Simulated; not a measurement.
# Cu6Se6, a composed functional: a self-consistent calculation at fixed positions

Program: an electronic-structure code (development build), plane waves with its own PAW datasets. The cell is a known structure type with other elements put in, at an estimated volume. It was generated, and needn't be a real material.

## Input

Lengths are in Å, energies in eV and positions fractional. Keys for the starting density, mixing and convergence are left out.

```yaml
crystal:
  lattice:
    - [2.004661, 3.472172, 0.0]
    - [-2.004661, 3.472172, 0.0]
    - [0.0, 0.0, 17.279375]
  atoms:
    - { symbol: Cu, position: [0.33333, 0.33334, 0.75] }
    - { symbol: Cu, position: [0.66666, 0.66667, 0.25] }
    - { symbol: Cu, position: [0.33333, 0.33334, 0.107] }
    - { symbol: Cu, position: [0.66666, 0.66667, 0.607] }
    - { symbol: Cu, position: [0.33333, 0.33334, 0.393] }
    - { symbol: Cu, position: [0.66667, 0.66667, 0.893] }
    - { symbol: Se, position: [0.33333, 0.33334, 0.25] }
    - { symbol: Se, position: [0.66666, 0.66667, 0.75] }
    - { symbol: Se, position: [0.0, 0.0, 0.064] }
    - { symbol: Se, position: [0.0, 0.0, 0.564] }
    - { symbol: Se, position: [0.0, 0.0, 0.436] }
    - { symbol: Se, position: [0.0, 0.0, 0.936] }
kpoints:
  mp_grid: { grid: [5, 5, 1], shift: [0.0, 0.0, 0.5] }
magnetization:
  spin_polarized: false
scf:
  occupations: { method: gaussian, width: 0.0514 }
  lower_state_search: "off"
hamiltonian:
  pseudopotentials: { kind: paw }
  xc:
    exchange: { pbe: { weight: 1.0, kappa: 0.492, mu: 0.1537 } }
    correlation: pbesol
basis:
  ecutwfc: 420
```

## Result

- Free energy: -72218.4359 eV per cell, -6018.2030 eV per atom (its zero depends on the PAW datasets)
- Energy extrapolated to zero smearing: -72218.4259 eV per cell
- Valence electrons: 210
- k-points at the start of the run: 5
- Spin: not polarised

Electrons near each atom are the smooth valence density's integral over a sphere (radii in Å: Cu 1.40, Se 1.40). The spheres may overlap, only waves up to 11 Å⁻¹ are summed, and the values aren't ionic charges.

| Atom | Electrons |
|---|---|
| Cu 1 | 18.57 |
| Cu 2 | 18.57 |
| Cu 3 | 18.54 |
| Cu 4 | 18.54 |
| Cu 5 | 18.54 |
| Cu 6 | 18.54 |
| Se 7 | 15.22 |
| Se 8 | 15.22 |
| Se 9 | 15.20 |
| Se 10 | 15.20 |
| Se 11 | 15.20 |
| Se 12 | 15.20 |

Long-wave Fourier components of the smooth valence density, as its integral over the cell times exp(-iG·r), in electrons:

| h k l | d, Å | Re | Im |
|---|---|---|---|
| 0 0 2 | 8.640 | -8.51 | 0.00 |
| 0 0 4 | 4.320 | -2.28 | 0.00 |
| 0 1 0 | 3.472 | -11.1 | 0.00 |
| 1 0 0 | 3.472 | -11.1 | 0.00 |
| 1 1 0 | 3.472 | -11.1 | 0.00 |
| 0 1 1 | 3.404 | -26.8 | 0.00 |
| 0 1 -1 | 3.404 | 26.8 | 0.00 |
| 1 0 1 | 3.404 | -26.8 | 0.00 |
| 1 0 -1 | 3.404 | 26.8 | 0.00 |
| 1 1 1 | 3.404 | 26.8 | 0.00 |
| 1 1 -1 | 3.404 | -26.8 | 0.00 |
| 0 1 2 | 3.222 | 50.9 | 0.00 |
| 0 1 -2 | 3.222 | 50.9 | 0.00 |
| 1 0 2 | 3.222 | 50.9 | 0.00 |

This state isn't known to be the ground state.
